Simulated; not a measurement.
# Se6Tl6B2, a composed functional: a self-consistent calculation at fixed positions

Program: an electronic-structure code (development build), plane waves with its own PAW datasets. The cell is strained, with displaced atoms. It was generated, and needn't be a real material.

## Input

Lengths are in Å, energies in eV and positions fractional. Keys for the starting density, mixing and convergence are left out.

```yaml
crystal:
  lattice:
    - [5.601404, -0.035981, -0.008847]
    - [-0.065507, 10.040608, -0.004426]
    - [-0.924749, 0.002894, 6.641648]
  atoms:
    - { symbol: Se, position: [0.699905, 0.25184, 0.45467] }
    - { symbol: Se, position: [0.301429, 0.751531, 0.546048] }
    - { symbol: Se, position: [0.246814, 0.088017, 0.170485] }
    - { symbol: Se, position: [0.754603, 0.587471, 0.82483] }
    - { symbol: Se, position: [0.744517, 0.923737, 0.825998] }
    - { symbol: Se, position: [0.256976, 0.420845, 0.171603] }
    - { symbol: Tl, position: [0.727168, 0.556831, 0.346896] }
    - { symbol: Tl, position: [0.263306, 0.059507, 0.668889] }
    - { symbol: Tl, position: [0.271234, 0.442231, 0.67283] }
    - { symbol: Tl, position: [0.719696, 0.94099, 0.335872] }
    - { symbol: Tl, position: [0.813098, 0.253103, 0.980009] }
    - { symbol: Tl, position: [0.198645, 0.745824, 0.019236] }
    - { symbol: B, position: [0.398122, 0.245664, 0.243399] }
    - { symbol: B, position: [0.588299, 0.74479, 0.751439] }
kpoints:
  mp_grid: { grid: [3, 2, 3], shift: [0.0, 0.0, 0.0] }
magnetization:
  spin_polarized: false
scf:
  occupations: { method: fermi_dirac, width: 0.0733 }
  lower_state_search: "off"
hamiltonian:
  pseudopotentials: { kind: paw }
  xc:
    exchange: { pbe: { weight: 1.0, kappa: 0.812, mu: 0.1084 } }
    correlation: pbe
basis:
  ecutwfc: 420
```

## Result

- Free energy: -100278.2940 eV per cell, -7162.7353 eV per atom (its zero depends on the PAW datasets)
- Energy extrapolated to zero smearing: -100278.2934 eV per cell
- Valence electrons: 180
- k-points at the start of the run: 10
- Spin: not polarised

Electrons near each atom are the smooth valence density's integral over a sphere (radii in Å: Se 1.40, Tl 1.40, B 1.15). The spheres may overlap, only waves up to 11 Å⁻¹ are summed, and the values aren't ionic charges.

| Atom | Electrons |
|---|---|
| Se 1 | 15.00 |
| Se 2 | 15.07 |
| Se 3 | 15.23 |
| Se 4 | 15.17 |
| Se 5 | 15.03 |
| Se 6 | 15.09 |
| Tl 7 | 11.17 |
| Tl 8 | 11.15 |
| Tl 9 | 11.15 |
| Tl 10 | 11.15 |
| Tl 11 | 11.15 |
| Tl 12 | 11.15 |
| B 13 | 3.08 |
| B 14 | 3.03 |

Long-wave Fourier components of the smooth valence density, as its integral over the cell times exp(-iG·r), in electrons:

| h k l | d, Å | Re | Im |
|---|---|---|---|
| 0 1 0 | 10.040 | -0.60 | -0.41 |
| 0 0 1 | 6.640 | -1.34 | 1.30 |
| 1 0 0 | 5.546 | -11.5 | -0.52 |
| 0 1 -1 | 5.541 | 22.1 | -1.20 |
| 0 1 1 | 5.536 | -21.8 | -0.60 |
| 0 2 0 | 5.020 | 5.80 | -1.51 |
| 1 -1 0 | 4.882 | -0.95 | 1.62 |
| 1 1 0 | 4.828 | 0.76 | -0.70 |
| 1 0 -1 | 4.583 | 29.1 | -3.06 |
| 1 -1 -1 | 4.185 | 16.6 | 1.94 |
| 1 1 -1 | 4.153 | -17.3 | 1.75 |
| 0 2 -1 | 4.006 | 4.70 | -1.78 |
| 0 2 1 | 4.003 | 5.96 | -0.04 |
| 1 0 1 | 3.992 | 3.80 | -0.94 |

This state isn't known to be the ground state.
